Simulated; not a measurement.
# O6F2Be4B2, a composed functional: a self-consistent calculation at fixed positions

Program: an electronic-structure code (development build), plane waves with its own PAW datasets. The cell is disordered. It was generated, and needn't be a real material.

## Input

Lengths are in Å, energies in eV and positions fractional. Keys for the starting density, mixing and convergence are left out.

```yaml
crystal:
  lattice:
    - [5.931793, -0.110106, 0.119978]
    - [-0.254428, 5.025095, 0.421931]
    - [-0.921381, 0.134169, 5.356561]
  atoms:
    - { symbol: O, position: [0.666606, 0.351867, 0.364483] }
    - { symbol: O, position: [0.288096, 0.602664, 0.305991] }
    - { symbol: F, position: [0.108678, 0.936338, 0.256729] }
    - { symbol: F, position: [0.339202, 0.207286, 0.360221] }
    - { symbol: Be, position: [0.84535, 0.20569, 0.030496] }
    - { symbol: Be, position: [0.611129, 0.76782, 0.128655] }
    - { symbol: Be, position: [0.62096, 0.642615, 0.655512] }
    - { symbol: Be, position: [0.150518, 0.326816, 0.703972] }
    - { symbol: B, position: [0.287436, 0.841901, 0.77133] }
    - { symbol: B, position: [0.967543, 0.683943, 0.969654] }
    - { symbol: O, position: [0.536026, 0.183957, 0.698874] }
    - { symbol: O, position: [0.83206, 0.044791, 0.600328] }
    - { symbol: O, position: [0.454992, 0.310241, 0.027783] }
    - { symbol: O, position: [0.932126, 0.638928, 0.437009] }
kpoints:
  mp_grid: { grid: [3, 4, 4], shift: [0.0, 0.0, 0.5] }
magnetization:
  spin_polarized: false
scf:
  occupations: { method: fermi_dirac, width: 0.0134 }
  lower_state_search: "off"
hamiltonian:
  pseudopotentials: { kind: paw }
  xc: { exchange: rpw86, correlation: lyp }
basis:
  ecutwfc: 420
```

## Result

- Free energy: -5736.9824 eV per cell, -409.7845 eV per atom (its zero depends on the PAW datasets)
- Energy extrapolated to zero smearing: -5736.9795 eV per cell
- Valence electrons: 64
- k-points at the start of the run: 24
- Spin: not polarised

Electrons near each atom are the smooth valence density's integral over a sphere (radii in Å: O 0.95, F 0.96, Be 1.31, B 1.15). The spheres may overlap, only waves up to 11 Å⁻¹ are summed, and the values aren't ionic charges.

| Atom | Electrons |
|---|---|
| O 1 | 5.28 |
| O 2 | 5.26 |
| F 3 | 6.55 |
| F 4 | 6.53 |
| Be 5 | 1.08 |
| Be 6 | 1.14 |
| Be 7 | 1.12 |
| Be 8 | 1.02 |
| B 9 | 2.05 |
| B 10 | 2.07 |
| O 11 | 5.31 |
| O 12 | 5.30 |
| O 13 | 5.30 |
| O 14 | 5.31 |

Long-wave Fourier components of the smooth valence density, as the integral over the cell of the density times exp(-iG·r), in electrons:

| h k l | d, Å | Re | Im |
|---|---|---|---|
| 1 0 0 | 5.859 | -4.08 | -3.54 |
| 0 0 1 | 5.345 | -12.1 | -11.7 |
| 0 1 0 | 5.009 | 1.49 | -8.28 |
| 1 0 -1 | 4.265 | 6.31 | -0.85 |
| 1 -1 0 | 3.907 | 1.91 | -17.9 |
| 0 1 1 | 3.867 | 0.85 | 6.57 |
| 1 1 0 | 3.715 | 6.81 | 16.5 |
| 1 0 1 | 3.694 | -13.7 | -7.03 |
| 0 1 -1 | 3.474 | -3.44 | -4.23 |
| 1 -1 -1 | 3.463 | 10.8 | 6.87 |
| 1 1 -1 | 3.068 | 2.16 | 2.55 |
| 1 1 1 | 3.034 | -1.31 | -6.74 |
| 2 0 0 | 2.930 | 0.81 | 5.75 |
| 1 -1 1 | 2.915 | -5.68 | -3.82 |

This state isn't known to be the ground state.
